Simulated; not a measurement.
# Ni6Ti4, a composed functional: a self-consistent calculation at fixed positions

Program: an electronic-structure code (development build), plane waves with its own PAW datasets. The cell is a known structure type with other elements put in, then strained and with its atoms displaced. It was generated, and needn't be a real material.

## Input

Lengths are in Å, energies in eV and positions fractional. Keys for the starting density, mixing and convergence are left out.

```yaml
crystal:
  lattice:
    - [3.11691, -0.005108, -0.006613]
    - [-0.005108, 3.108027, -0.003141]
    - [-0.029471, -0.014, 13.860194]
  atoms:
    - { symbol: Ni, position: [0.987129, 0.507207, 0.245805] }
    - { symbol: Ni, position: [0.502957, 0.001387, 0.753491] }
    - { symbol: Ni, position: [0.001195, 0.498576, 0.663942] }
    - { symbol: Ni, position: [0.483148, 0.010005, 0.336343] }
    - { symbol: Ti, position: [0.977044, 0.490895, 0.433546] }
    - { symbol: Ti, position: [0.51761, 0.99678, 0.563086] }
    - { symbol: Ni, position: [0.988311, 0.515742, 0.040122] }
    - { symbol: Ni, position: [0.511601, 0.996349, 0.956577] }
    - { symbol: Ti, position: [0.019341, 0.493816, 0.857529] }
    - { symbol: Ti, position: [0.502427, 0.013274, 0.142892] }
kpoints:
  mp_grid: { grid: [4, 4, 1], shift: [0, 0, 0] }
magnetization:
  spin_polarized: false
scf:
  occupations: { method: fermi_dirac }
hamiltonian:
  pseudopotentials: { kind: paw }
  xc:
    exchange: pbe
    correlation: pbe
    exx: { coeff: 0.169, omega: 0.255 }
basis:
  ecutwfc: 420
```

## Result

The hybrid ran on the mesh above. Its free energy and density were then corrected to a 6×6×2 mesh, by adding the change that a PBE run showed between the two meshes.

- Free energy: -45029.4596 eV per cell, -4502.9460 eV per atom (its zero depends on the PAW datasets)
- Valence electrons: 156
- k-points at the start of the run: 10
- Spin: not polarised

Electrons near each atom are the smooth valence density's integral over a sphere (radii in Å: Ni 1.38, Ti 1.40). The spheres may overlap, only waves up to 11 Å⁻¹ are summed, and the values aren't ionic charges.

| Atom | Electrons |
|---|---|
| Ni 1 | 17.79 |
| Ni 2 | 17.78 |
| Ni 3 | 17.79 |
| Ni 4 | 17.83 |
| Ti 5 | 10.98 |
| Ti 6 | 10.95 |
| Ni 7 | 17.87 |
| Ni 8 | 17.89 |
| Ti 9 | 10.93 |
| Ti 10 | 10.90 |

Long-wave Fourier components of the smooth valence density, as its integral over the cell times exp(-iG·r), in electrons:

| h k l | d, Å | Re | Im |
|---|---|---|---|
| 0 0 1 | 13.860 | 9.97 | 0.13 |
| 0 0 2 | 6.930 | -10.4 | 0.82 |
| 0 0 3 | 4.620 | 28.3 | 0.46 |
| 0 0 4 | 3.465 | 11.6 | 0.96 |
| 1 0 0 | 3.117 | -0.05 | 2.96 |
| 0 1 0 | 3.108 | 0.04 | 0.01 |
| 1 0 -1 | 3.044 | -0.40 | 6.06 |
| 1 0 1 | 3.038 | 0.77 | -4.88 |
| 0 1 -1 | 3.034 | -0.06 | -3.65 |
| 0 1 1 | 3.031 | -0.30 | 7.33 |
| 1 0 -2 | 2.847 | -1.84 | 17.2 |
| 1 0 2 | 2.838 | 1.96 | -12.3 |
| 0 1 -2 | 2.838 | -1.25 | -13.3 |
| 0 1 2 | 2.834 | 1.24 | 16.1 |

This state isn't known to be the ground state.
